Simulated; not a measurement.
# GeBaAs2O8, a composed functional: a self-consistent calculation at fixed positions

Program: an electronic-structure code (development build), plane waves with its own PAW datasets. The cell is a known structure type with other elements put in, then strained and with its atoms displaced. It was generated, and needn't be a real material.

## Input

Lengths are in Å, energies in eV and positions fractional. Keys for the starting density, mixing and convergence are left out.

```yaml
crystal:
  lattice:
    - [4.011149, 2.590687, -0.063183]
    - [4.065204, -2.675535, -0.028472]
    - [0.763754, 0.045465, -7.602899]
  atoms:
    - { symbol: Ge, position: [0.987279, 0.993371, 0.980441] }
    - { symbol: Ba, position: [0.006123, 0.014019, 0.517463] }
    - { symbol: As, position: [0.368451, 0.384339, 0.796733] }
    - { symbol: As, position: [0.621809, 0.634681, 0.193909] }
    - { symbol: O, position: [0.23205, 0.240021, 0.952394] }
    - { symbol: O, position: [0.781992, 0.770119, 0.036592] }
    - { symbol: O, position: [0.302444, 0.305211, 0.619131] }
    - { symbol: O, position: [0.667811, 0.706752, 0.379873] }
    - { symbol: O, position: [0.716719, 0.227778, 0.832344] }
    - { symbol: O, position: [0.748607, 0.253466, 0.190194] }
    - { symbol: O, position: [0.28142, 0.762377, 0.171844] }
    - { symbol: O, position: [0.206016, 0.730112, 0.834087] }
kpoints:
  mp_grid: { grid: [4, 4, 3], shift: [0.0, 0.5, 0.5] }
magnetization:
  spin_polarized: false
scf:
  occupations: { method: fermi_dirac }
  lower_state_search: "off"
hamiltonian:
  pseudopotentials: { kind: paw }
  xc:
    exchange: { pbe: { weight: 1.0, kappa: 0.907, mu: 0.2058 } }
    correlation: lda
basis:
  ecutwfc: 420
```

## Result

- Free energy: -24693.1122 eV per cell, -2057.7594 eV per atom (its zero depends on the PAW datasets)
- Energy extrapolated to zero smearing: -24693.1122 eV per cell
- Valence electrons: 102
- k-points at the start of the run: 24
- Spin: not polarised

Electrons near each atom are the smooth valence density's integral over a sphere (radii in Å: Ge 1.40, Ba 1.40, As 1.40, O 0.95). The spheres may overlap, only waves up to 11 Å⁻¹ are summed, and the values aren't ionic charges.

| Atom | Electrons |
|---|---|
| Ge 1 | 14.87 |
| Ba 2 | 7.35 |
| As 3 | 19.12 |
| As 4 | 18.60 |
| O 5 | 6.06 |
| O 6 | 6.09 |
| O 7 | 6.00 |
| O 8 | 5.97 |
| O 9 | 6.12 |
| O 10 | 5.83 |
| O 11 | 6.11 |
| O 12 | 6.14 |

Long-wave Fourier components of the smooth valence density, as its integral over the cell times exp(-iG·r), in electrons:

| h k l | d, Å | Re | Im |
|---|---|---|---|
| 0 0 1 | 7.593 | 26.7 | 2.42 |
| 0 1 0 | 4.447 | -1.62 | 1.00 |
| 1 0 0 | 4.358 | -3.16 | -0.15 |
| 1 1 0 | 4.013 | 17.5 | 3.31 |
| 0 1 1 | 3.924 | 28.3 | 2.54 |
| 1 0 1 | 3.903 | 29.3 | 5.12 |
| 0 0 2 | 3.797 | -4.83 | 2.19 |
| 0 1 -1 | 3.757 | -19.8 | 1.76 |
| 1 1 1 | 3.723 | -19.0 | 4.32 |
| 1 0 -1 | 3.668 | -18.8 | -2.81 |
| 1 1 -1 | 3.395 | 38.3 | 2.49 |
| 1 0 2 | 2.971 | 28.2 | 3.27 |
| 0 1 2 | 2.962 | 28.2 | 2.83 |
| 1 1 2 | 2.925 | -14.3 | 1.86 |

This state isn't known to be the ground state.
